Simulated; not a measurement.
# Cs2MnF6, PBE with spin-orbit coupling: a self-consistent calculation at fixed positions

Program: an electronic-structure code (development build), plane waves with its own PAW datasets. The cell is a known structure type with other elements put in, at an estimated volume. It was generated, and needn't be a real material.

## Input

Lengths are in Å, energies in eV and positions fractional. Keys for the starting density, mixing and convergence are left out.

```yaml
crystal:
  lattice:
    - [0.0, 4.306935, 4.306935]
    - [4.306935, 0.0, 4.306935]
    - [4.306935, 4.306935, 0.0]
  atoms:
    - { symbol: Cs, position: [0.25, 0.25, 0.25] }
    - { symbol: Cs, position: [0.75, 0.75, 0.75] }
    - { symbol: Mn, position: [0.0, 0.0, 0.0] }
    - { symbol: F, position: [0.795, 0.205, 0.205] }
    - { symbol: F, position: [0.205, 0.795, 0.205] }
    - { symbol: F, position: [0.205, 0.795, 0.795] }
    - { symbol: F, position: [0.795, 0.205, 0.795] }
    - { symbol: F, position: [0.205, 0.205, 0.795] }
    - { symbol: F, position: [0.795, 0.795, 0.205] }
kpoints:
  mp_grid: { grid: [4, 4, 4], shift: [0.0, 0.0, 0.0] }
magnetization:
  noncollinear: true
  spin_orbit: true
scf:
  occupations: { method: fermi_dirac }
hamiltonian:
  pseudopotentials: { kind: paw_fr }
  xc: pbe
basis:
  ecutwfc: 420
```

## Result

- Free energy: -20104.9190 eV per cell, -2233.8799 eV per atom (its zero depends on the PAW datasets)
- Energy extrapolated to zero smearing: -20104.7182 eV per cell
- Valence electrons: 75
- k-points at the start of the run: 8
- Spin: spinor wavefunctions, with every site's spin moment under 0.01 μB

Electrons near each atom are the smooth valence density's integral over a sphere (radii in Å: Cs 1.40, Mn 1.40, F 0.96). The spheres may overlap, only waves up to 11 Å⁻¹ are summed, and the values aren't ionic charges.

| Atom | Electrons |
|---|---|
| Cs 1 | 6.72 |
| Cs 2 | 6.72 |
| Mn 3 | 17.48 |
| F 4 | 6.74 |
| F 5 | 6.74 |
| F 6 | 6.74 |
| F 7 | 6.74 |
| F 8 | 6.74 |
| F 9 | 6.74 |

Long-wave Fourier components of the smooth valence density, as its integral over the cell times exp(-iG·r), in electrons:

| h k l | d, Å | Re | Im |
|---|---|---|---|
| 1 1 1 | 4.973 | 23.4 | 0.00 |
| 0 0 1 | 4.973 | 23.4 | 0.00 |
| 0 1 0 | 4.973 | 23.4 | 0.00 |
| 1 0 0 | 4.973 | 23.4 | 0.00 |
| 0 1 1 | 4.307 | 16.3 | 0.00 |
| 1 0 1 | 4.307 | 16.3 | 0.00 |
| 1 1 0 | 4.307 | 16.3 | 0.00 |
| 1 1 2 | 3.046 | 8.83 | 0.00 |
| 1 -1 0 | 3.046 | 8.83 | 0.00 |
| 0 1 -1 | 3.046 | 8.83 | 0.00 |
| 1 0 -1 | 3.046 | 8.83 | 0.00 |
| 1 2 1 | 3.046 | 8.83 | 0.00 |
| 2 1 1 | 3.046 | 8.83 | 0.00 |
| 0 2 1 | 2.597 | 7.32 | 0.00 |

A later search on this cell and these settings reached a state 187 meV per atom lower, so the state above isn't the ground state.
